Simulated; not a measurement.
# Hg8Br8S8Cu8, a composed functional: a self-consistent calculation at fixed positions

Program: an electronic-structure code (development build), plane waves with its own PAW datasets. The cell is a slab in vacuum. It was generated, and needn't be a real material.

## Input

Lengths are in Å, energies in eV and positions fractional. Keys for the starting density, mixing and convergence are left out.

```yaml
crystal:
  lattice:
    - [13.658591, 0.0, 0.0]
    - [-0.010455, -4.170866, 0.0]
    - [0.0, 0.0, 29.71721404]
  atoms:
    - { symbol: Hg, position: [0.629431, 0.531632, 0.45728749] }
    - { symbol: Hg, position: [0.098532, 0.520681, 0.69201996] }
    - { symbol: Hg, position: [0.168345, 0.526316, 0.48181094] }
    - { symbol: Hg, position: [0.621925, 0.466127, 0.7139705] }
    - { symbol: Br, position: [0.532049, 0.027611, 0.39984681] }
    - { symbol: Br, position: [0.970851, 0.995622, 0.65177903] }
    - { symbol: Br, position: [0.81724, 0.956636, 0.30577812] }
    - { symbol: Br, position: [0.262459, 0.970904, 0.53718967] }
    - { symbol: Hg, position: [0.900008, 0.498044, 0.47375468] }
    - { symbol: Hg, position: [0.346186, 0.457321, 0.69803661] }
    - { symbol: Hg, position: [0.186, 0.498986, 0.36291049] }
    - { symbol: Hg, position: [0.609539, 0.544747, 0.5890929] }
    - { symbol: S, position: [0.766886, 0.501508, 0.41018057] }
    - { symbol: S, position: [0.228159, 0.505792, 0.64909962] }
    - { symbol: S, position: [0.57413, 0.486517, 0.30147732] }
    - { symbol: S, position: [0.03772, 0.513176, 0.52021923] }
    - { symbol: S, position: [0.284767, 0.48874, 0.40936387] }
    - { symbol: S, position: [0.738636, 0.490425, 0.63755068] }
    - { symbol: S, position: [0.069539, 0.402937, 0.28602951] }
    - { symbol: S, position: [0.512144, 0.491736, 0.52111666] }
    - { symbol: Br, position: [0.32707, 0.951747, 0.31181623] }
    - { symbol: Br, position: [0.781988, 0.990895, 0.54072357] }
    - { symbol: Br, position: [0.014387, 0.986891, 0.41293985] }
    - { symbol: Br, position: [0.468557, 0.035192, 0.63095006] }
    - { symbol: Cu, position: [0.808514, 0.974885, 0.38690836] }
    - { symbol: Cu, position: [0.252722, 0.971071, 0.61224831] }
    - { symbol: Cu, position: [0.520277, 0.030742, 0.31660482] }
    - { symbol: Cu, position: [0.989648, 0.989803, 0.5530686] }
    - { symbol: Cu, position: [0.34513, 0.041926, 0.40996158] }
    - { symbol: Cu, position: [0.813576, 0.970351, 0.63876501] }
    - { symbol: Cu, position: [0.006621, 0.939924, 0.31038034] }
    - { symbol: Cu, position: [0.459877, 0.030694, 0.53726868] }
kpoints:
  mp_grid: { grid: [2, 4, 1], shift: [0.0, 0.0, 0.0] }
magnetization:
  spin_polarized: false
scf:
  occupations: { method: fermi_dirac, width: 0.0571 }
  lower_state_search: "off"
hamiltonian:
  pseudopotentials: { kind: paw }
  xc: { exchange: { rpw86: 0.22, b88: 0.78 }, correlation: pbe }
efield:
  axis: 3
  dipole_correction: true
basis:
  ecutwfc: 420
```

## Result

- Free energy: -193677.5048 eV per cell, -6052.4220 eV per atom (its zero depends on the PAW datasets)
- Energy extrapolated to zero smearing: -193677.3785 eV per cell
- Valence electrons: 416
- k-points at the start of the run: 6
- Spin: not polarised

Electrons near each atom are the smooth valence density's integral over a sphere (radii in Å: Hg 1.40, Br 1.40, S 1.32, Cu 1.40). The spheres may overlap, only waves up to 11 Å⁻¹ are summed, and the values aren't ionic charges.

| Atom | Electrons |
|---|---|
| Hg 1 | 18.60 |
| Hg 2 | 18.67 |
| Hg 3 | 18.76 |
| Hg 4 | 18.44 |
| Br 5 | 6.12 |
| Br 6 | 6.16 |
| Br 7 | 6.02 |
| Br 8 | 6.19 |
| Hg 9 | 18.54 |
| Hg 10 | 18.65 |
| Hg 11 | 18.96 |
| Hg 12 | 18.65 |
| S 13 | 5.44 |
| S 14 | 5.80 |
| S 15 | 5.19 |
| S 16 | 5.73 |
| S 17 | 6.28 |
| S 18 | 5.43 |
| S 19 | 5.12 |
| S 20 | 5.50 |
| Br 21 | 6.00 |
| Br 22 | 5.99 |
| Br 23 | 6.03 |
| Br 24 | 6.03 |
| Cu 25 | 18.54 |
| Cu 26 | 18.55 |
| Cu 27 | 18.53 |
| Cu 28 | 18.23 |
| Cu 29 | 18.62 |
| Cu 30 | 18.66 |
| Cu 31 | 18.25 |
| Cu 32 | 18.55 |

Long-wave Fourier components of the smooth valence density, as its integral over the cell times exp(-iG·r), in electrons:

| h k l | d, Å | Re | Im |
|---|---|---|---|
| 0 0 1 | 29.717 | -285 | 7.88 |
| 0 0 2 | 14.859 | 35.9 | -1.41 |
| 1 0 0 | 13.659 | -0.76 | -11.9 |
| 1 0 1 | 12.411 | -1.48 | -8.30 |
| 1 0 -1 | 12.411 | -3.88 | 18.2 |
| 1 0 2 | 10.056 | 8.11 | 15.5 |
| 1 0 -2 | 10.056 | 4.18 | 1.31 |
| 0 0 3 | 9.906 | 87.8 | -9.21 |
| 1 0 3 | 8.019 | -9.45 | -9.11 |
| 1 0 -3 | 8.019 | 3.75 | -16.8 |
| 0 0 4 | 7.429 | -33.3 | 6.71 |
| 2 0 0 | 6.829 | 4.78 | -14.4 |
| 2 0 1 | 6.656 | 11.9 | -20.0 |
| 2 0 -1 | 6.656 | -8.60 | 21.9 |

This state isn't known to be the ground state.
